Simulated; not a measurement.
# Lu2O6B2, r2SCAN: a self-consistent calculation at fixed positions

Program: an electronic-structure code (development build), plane waves with its own PAW datasets. The cell is strained, with displaced atoms. It was generated, and needn't be a real material.

## Input

Lengths are in Å, energies in eV and positions fractional. Keys for the starting density, mixing and convergence are left out.

```yaml
crystal:
  lattice:
    - [2.554867, 4.171969, 0.033182]
    - [-2.4296, 4.099646, 0.054559]
    - [-2.494859, 1.398132, 5.387191]
  atoms:
    - { symbol: Lu, position: [0.995557, 0.999288, 0.00376] }
    - { symbol: Lu, position: [0.496532, 0.996193, 0.504133] }
    - { symbol: O, position: [0.958922, 0.777479, 0.74857] }
    - { symbol: O, position: [0.249087, 0.219167, 0.751276] }
    - { symbol: O, position: [0.533146, 0.501966, 0.754281] }
    - { symbol: O, position: [0.028269, 0.213187, 0.251319] }
    - { symbol: O, position: [0.749557, 0.785285, 0.2508] }
    - { symbol: O, position: [0.473784, 0.498314, 0.251344] }
    - { symbol: B, position: [0.244158, 0.509672, 0.750281] }
    - { symbol: B, position: [0.75328, 0.49541, 0.244914] }
kpoints:
  mp_grid: { grid: [4, 5, 4], shift: [0.5, 0.5, 0.5] }
magnetization:
  spin_polarized: false
scf:
  occupations: { method: gaussian, width: 0.0325 }
  lower_state_search: "off"
hamiltonian:
  pseudopotentials: { kind: paw }
  xc: r2scan
basis:
  ecutwfc: 500
```

## Result

- Free energy: -33229.3901 eV per cell, -3322.9390 eV per atom (its zero depends on the PAW datasets)
- Energy extrapolated to zero smearing: -33229.3901 eV per cell
- Valence electrons: 92
- k-points at the start of the run: 40
- Spin: not polarised

Electrons near each atom are the smooth valence density's integral over a sphere (radii in Å: Lu 1.40, O 0.95, B 1.15). The spheres may overlap, only waves up to 11 Å⁻¹ are summed, and the values aren't ionic charges.

| Atom | Electrons |
|---|---|
| Lu 1 | 23.05 |
| Lu 2 | 23.08 |
| O 3 | 5.95 |
| O 4 | 5.96 |
| O 5 | 5.96 |
| O 6 | 5.96 |
| O 7 | 5.95 |
| O 8 | 5.97 |
| B 9 | 5.26 |
| B 10 | 5.36 |

Long-wave Fourier components of the smooth valence density, as the integral over the cell of the density times exp(-iG·r), in electrons:

| h k l | d, Å | Re | Im |
|---|---|---|---|
| 0 0 1 | 5.361 | 0.09 | 0.04 |
| 1 0 0 | 4.180 | 0.02 | 0.78 |
| 0 1 1 | 4.094 | -0.43 | -0.85 |
| 1 1 0 | 3.983 | -0.10 | -0.41 |
| 1 0 -1 | 3.804 | 29.1 | 1.89 |
| 1 1 1 | 3.708 | 29.2 | -0.32 |
| 0 1 0 | 3.703 | 29.1 | 0.62 |
| 1 0 1 | 2.949 | 41.5 | 0.02 |
| 0 1 2 | 2.936 | 41.7 | -1.50 |
| 1 1 -1 | 2.852 | 40.7 | 2.72 |
| 0 0 2 | 2.680 | 4.76 | -1.25 |
| 1 0 -2 | 2.577 | -0.11 | -0.18 |
| 1 1 2 | 2.565 | 0.20 | 0.17 |
| 0 1 -1 | 2.534 | 0.11 | -0.05 |

This state isn't known to be the ground state.
